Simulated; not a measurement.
# PtCoF6Ru, r2SCAN: a self-consistent calculation at fixed positions

Program: an electronic-structure code (development build), plane waves with its own PAW datasets. The cell is a crystal's, with a point defect. It was generated, and needn't be a real material.

## Input

Lengths are in Å, energies in eV and positions fractional. Keys for the starting density, mixing and convergence are left out.

```yaml
crystal:
  lattice:
    - [5.309137, -0.037673, -0.027078]
    - [-2.687194, 4.579078, -0.024288]
    - [-0.003179, -3.080371, 4.936547]
  atoms:
    - { symbol: Pt, position: [0.014987, 0.007096, 0.018119] }
    - { symbol: Co, position: [0.437203, 0.004469, 0.516051] }
    - { symbol: F, position: [0.22055, 0.854414, 0.778302] }
    - { symbol: F, position: [0.871308, 0.109356, 0.782915] }
    - { symbol: F, position: [0.690268, 0.516782, 0.752879] }
    - { symbol: F, position: [0.765399, 0.063932, 0.218352] }
    - { symbol: F, position: [0.092493, 0.821168, 0.215865] }
    - { symbol: F, position: [0.371945, 0.472162, 0.234273] }
    - { symbol: Ru, position: [0.254222, 0.501314, 0.875559] }
kpoints:
  mp_grid: { grid: [4, 5, 4], shift: [0.0, 0.5, 0.5] }
magnetization:
  spin_polarized: false
scf:
  occupations: { method: fermi_dirac }
  lower_state_search: "off"
hamiltonian:
  pseudopotentials: { kind: paw }
  xc: r2scan
total_charge: 2
basis:
  ecutwfc: 500
```

## Result

- Free energy: -28421.9506 eV per cell, -3157.9945 eV per atom (its zero depends on the PAW datasets)
- Energy extrapolated to zero smearing: -28421.7938 eV per cell
- Valence electrons: 91
- k-points at the start of the run: 40
- Spin: not polarised

Electrons near each atom are the smooth valence density's integral over a sphere (radii in Å: Pt 1.40, Co 1.39, F 0.96, Ru 1.40). The spheres may overlap, only waves up to 11 Å⁻¹ are summed, and the values aren't ionic charges.

| Atom | Electrons |
|---|---|
| Pt 1 | 17.70 |
| Co 2 | 15.88 |
| F 3 | 6.73 |
| F 4 | 6.77 |
| F 5 | 6.72 |
| F 6 | 6.76 |
| F 7 | 6.67 |
| F 8 | 6.69 |
| Ru 9 | 14.66 |

Long-wave Fourier components of the smooth valence density, as its integral over the cell times exp(-iG·r), in electrons:

| h k l | d, Å | Re | Im |
|---|---|---|---|
| 0 0 1 | 4.911 | 14.4 | 8.73 |
| 1 -1 0 | 4.406 | 2.37 | 4.95 |
| 0 1 -1 | 4.376 | -6.88 | 8.98 |
| 1 0 0 | 4.335 | 4.64 | -16.2 |
| 1 -1 1 | 3.911 | 24.3 | 8.11 |
| 1 0 -1 | 3.907 | 23.9 | -2.76 |
| 0 1 0 | 3.848 | 19.4 | 2.69 |
| 0 1 -2 | 2.889 | 18.2 | 9.45 |
| 1 -1 -1 | 2.880 | 20.2 | 16.2 |
| 1 0 1 | 2.841 | 24.2 | -3.76 |
| 1 -2 1 | 2.654 | 14.0 | -0.19 |
| 2 -1 0 | 2.654 | 12.5 | 7.18 |
| 1 1 -1 | 2.622 | 11.8 | 11.0 |
| 1 0 -2 | 2.494 | -11.6 | -7.32 |

This state isn't known to be the ground state.
